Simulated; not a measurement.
# Rb2Cl6V2Br, PBE: a self-consistent calculation at fixed positions

Program: an electronic-structure code (development build), plane waves with its own PAW datasets. The cell is a crystal's, with a point defect. It was generated, and needn't be a real material.

## Input

Lengths are in Å, energies in eV and positions fractional. Keys for the starting density, mixing and convergence are left out.

```yaml
crystal:
  lattice:
    - [7.600657, 0.024683, -0.063956]
    - [-3.778952, 6.264028, -0.027451]
    - [-0.054286, -0.058247, 6.144441]
  atoms:
    - { symbol: Rb, position: [0.329719, 0.666019, 0.756009] }
    - { symbol: Rb, position: [0.666722, 0.340852, 0.269382] }
    - { symbol: Cl, position: [0.156995, 0.314362, 0.267134] }
    - { symbol: Cl, position: [0.845048, 0.167264, 0.76144] }
    - { symbol: Cl, position: [0.67842, 0.835453, 0.251988] }
    - { symbol: Cl, position: [0.827096, 0.675078, 0.753842] }
    - { symbol: Cl, position: [0.175219, 0.844608, 0.256241] }
    - { symbol: Cl, position: [0.326833, 0.164944, 0.744942] }
    - { symbol: V, position: [0.99373, 0.995544, 0.996838] }
    - { symbol: V, position: [0.000283, 0.998101, 0.508933] }
    - { symbol: Br, position: [0.398922, 0.761915, 0.263152] }
kpoints:
  mp_grid: { grid: [3, 3, 3], shift: [0.0, 0.5, 0.0] }
magnetization:
  spin_polarized: false
scf:
  occupations: { method: fermi_dirac }
  lower_state_search: "off"
hamiltonian:
  pseudopotentials: { kind: paw }
  xc: pbe
basis:
  ecutwfc: 420
```

## Result

- Free energy: -21624.6877 eV per cell, -1965.8807 eV per atom (its zero depends on the PAW datasets)
- Energy extrapolated to zero smearing: -21624.4319 eV per cell
- Valence electrons: 93
- k-points at the start of the run: 14
- Spin: not polarised

Electrons near each atom are the smooth valence density's integral over a sphere (radii in Å: Rb 1.40, Cl 1.28, V 1.40, Br 1.40). The spheres may overlap, only waves up to 11 Å⁻¹ are summed, and the values aren't ionic charges.

| Atom | Electrons |
|---|---|
| Rb 1 | 7.46 |
| Rb 2 | 7.42 |
| Cl 3 | 6.26 |
| Cl 4 | 6.22 |
| Cl 5 | 6.68 |
| Cl 6 | 6.23 |
| Cl 7 | 6.47 |
| Cl 8 | 6.21 |
| V 9 | 11.87 |
| V 10 | 11.89 |
| Br 11 | 7.04 |

Long-wave Fourier components of the smooth valence density, as its integral over the cell times exp(-iG·r), in electrons:

| h k l | d, Å | Re | Im |
|---|---|---|---|
| 1 0 0 | 6.519 | 18.4 | -3.08 |
| 1 -1 0 | 6.482 | 20.1 | 4.19 |
| 0 1 0 | 6.275 | 23.3 | 5.69 |
| 0 0 1 | 6.143 | -1.62 | -4.44 |
| 1 0 -1 | 4.527 | 1.43 | -3.53 |
| 1 -1 -1 | 4.470 | -1.06 | -2.81 |
| 1 -1 1 | 4.448 | 1.15 | 4.50 |
| 0 1 -1 | 4.432 | -2.22 | 0.81 |
| 1 0 1 | 4.417 | -0.31 | 5.41 |
| 0 1 1 | 4.349 | 2.91 | 0.83 |
| 2 -1 0 | 3.800 | 24.8 | 1.67 |
| 1 1 0 | 3.675 | 22.2 | -4.05 |
| 1 -2 0 | 3.655 | 22.9 | 2.74 |
| 2 0 0 | 3.260 | 1.70 | 4.16 |

This state isn't known to be the ground state.
